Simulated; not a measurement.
# Ge2Th2O8, r2SCAN: a self-consistent calculation at fixed positions

Program: an electronic-structure code (development build), plane waves with its own PAW datasets. The cell is disordered. It was generated, and needn't be a real material.

## Input

Lengths are in Å, energies in eV and positions fractional. Keys for the starting density, mixing and convergence are left out.

```yaml
crystal:
  lattice:
    - [6.469459, -0.456523, 0.017746]
    - [-0.429493, 5.280522, 0.938363]
    - [-0.327284, 1.041306, 5.553362]
  atoms:
    - { symbol: Ge, position: [0.7434, 0.168503, 0.2834] }
    - { symbol: Ge, position: [0.301637, 0.979987, 0.414542] }
    - { symbol: Th, position: [0.99761, 0.056534, 0.785542] }
    - { symbol: Th, position: [0.447884, 0.518986, 0.887781] }
    - { symbol: O, position: [0.067867, 0.31155, 0.145235] }
    - { symbol: O, position: [0.627472, 0.947325, 0.032338] }
    - { symbol: O, position: [0.878633, 0.503105, 0.914985] }
    - { symbol: O, position: [0.96613, 0.875947, 0.331143] }
    - { symbol: O, position: [0.260968, 0.393591, 0.377255] }
    - { symbol: O, position: [0.57556, 0.068274, 0.644322] }
    - { symbol: O, position: [0.348452, 0.90453, 0.06854] }
    - { symbol: O, position: [0.774865, 0.661115, 0.201093] }
kpoints:
  mp_grid: { grid: [3, 4, 4], shift: [0.5, 0.5, 0.5] }
magnetization:
  spin_polarized: false
scf:
  occupations: { method: fermi_dirac, width: 0.0188 }
  lower_state_search: "off"
hamiltonian:
  pseudopotentials: { kind: paw }
  xc: r2scan
basis:
  ecutwfc: 500
```

## Result

- Free energy: -39628.1443 eV per cell, -3302.3454 eV per atom (its zero depends on the PAW datasets)
- Energy extrapolated to zero smearing: -39628.1416 eV per cell
- Valence electrons: 100
- k-points at the start of the run: 24
- Spin: not polarised

Electrons near each atom are the smooth valence density's integral over a sphere (radii in Å: Ge 1.40, Th 1.40, O 0.95). The spheres may overlap, only waves up to 11 Å⁻¹ are summed, and the values aren't ionic charges.

| Atom | Electrons |
|---|---|
| Ge 1 | 12.79 |
| Ge 2 | 12.79 |
| Th 3 | 8.31 |
| Th 4 | 8.30 |
| O 5 | 5.45 |
| O 6 | 5.46 |
| O 7 | 5.48 |
| O 8 | 5.47 |
| O 9 | 5.45 |
| O 10 | 5.53 |
| O 11 | 5.50 |
| O 12 | 5.38 |

Long-wave Fourier components of the smooth valence density, as its integral over the cell times exp(-iG·r), in electrons:

| h k l | d, Å | Re | Im |
|---|---|---|---|
| 1 0 0 | 6.413 | -1.01 | 2.66 |
| 0 0 1 | 5.287 | 4.75 | -19.7 |
| 0 1 0 | 4.983 | 20.9 | -7.73 |
| 0 1 1 | 4.499 | -16.9 | -1.48 |
| 1 -1 0 | 4.216 | -7.55 | 1.98 |
| 1 0 -1 | 4.113 | -1.59 | 13.9 |
| 1 0 1 | 4.047 | 3.28 | 6.20 |
| 1 -1 -1 | 3.940 | 2.66 | 2.96 |
| 1 1 0 | 3.703 | -2.04 | -4.69 |
| 1 1 1 | 3.471 | -3.56 | -3.82 |
| 2 0 0 | 3.207 | -10.7 | 9.04 |
| 0 1 -1 | 3.121 | -8.55 | 11.3 |
| 1 -1 1 | 2.891 | 0.39 | 12.1 |
| 2 -1 0 | 2.876 | 5.76 | -7.45 |

This state isn't known to be the ground state.
